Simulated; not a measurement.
# Ir5Ce, r2SCAN: a self-consistent calculation at fixed positions

Program: an electronic-structure code (development build), plane waves with its own PAW datasets. The cell matches entry 1524079 of the Crystallography Open Database, at 0.971 times its volume per atom.

## Input

Lengths are in Å, energies in eV and positions fractional. Keys for the starting density, mixing and convergence are left out.

```yaml
crystal:
  lattice:
    - [5.23084045, 0.0, 0.0]
    - [-2.61542023, 4.5300445, 0.0]
    - [0.0, 0.0, 4.28608055]
  atoms:
    - { symbol: Ir, position: [0.3333, 0.6667, 0.0] }
    - { symbol: Ir, position: [0.6666, 0.3333, 0.0] }
    - { symbol: Ce, position: [0.0, 0.0, 0.0] }
    - { symbol: Ir, position: [0.5, 0.0, 0.5] }
    - { symbol: Ir, position: [0.5, 0.5, 0.5] }
    - { symbol: Ir, position: [0.0, 0.5, 0.5] }
kpoints:
  mp_grid: { grid: [4, 4, 4], shift: [0.0, 0.0, 0.0] }
magnetization:
  spin_polarized: false
scf:
  occupations: { method: tetrahedron }
hamiltonian:
  pseudopotentials: { kind: paw }
  xc: r2scan
basis:
  ecutwfc: 500
```

## Result

- Free energy: -66335.5812 eV per cell, -11055.9302 eV per atom (its zero depends on the PAW datasets)
- Valence electrons: 97
- k-points at the start of the run: 21
- Spin: not polarised

Electrons near each atom are the smooth valence density's integral over a sphere (radii in Å: Ir 1.40, Ce 1.40). The spheres may overlap, only waves up to 11 Å⁻¹ are summed, and the values aren't ionic charges.

| Atom | Electrons |
|---|---|
| Ir 1 | 16.28 |
| Ir 2 | 16.28 |
| Ce 3 | 9.33 |
| Ir 4 | 16.32 |
| Ir 5 | 16.31 |
| Ir 6 | 16.31 |

Long-wave Fourier components of the smooth valence density, as the integral over the cell of the density times exp(-iG·r), in electrons:

| h k l | d, Å | Re | Im |
|---|---|---|---|
| 0 1 0 | 4.530 | -19.0 | 0.00 |
| 1 0 0 | 4.530 | -19.0 | 0.00 |
| 1 -1 0 | 4.530 | -19.0 | 0.00 |
| 0 0 1 | 4.286 | -5.60 | 0.00 |
| 0 1 1 | 3.113 | 4.75 | 0.00 |
| 0 1 -1 | 3.113 | 4.75 | 0.00 |
| 1 0 1 | 3.113 | 4.74 | 0.00 |
| 1 0 -1 | 3.113 | 4.74 | 0.00 |
| 1 -1 1 | 3.113 | 4.74 | 0.00 |
| 1 -1 -1 | 3.113 | 4.74 | 0.00 |
| 1 1 0 | 2.615 | 11.7 | 0.01 |
| 1 -2 0 | 2.615 | 11.7 | 0.01 |
| 2 -1 0 | 2.615 | 11.7 | 0.01 |
| 0 2 0 | 2.265 | 16.2 | 0.00 |

This state isn't known to be the ground state. Spin polarisation was switched off, and a magnetic state may lie much lower.
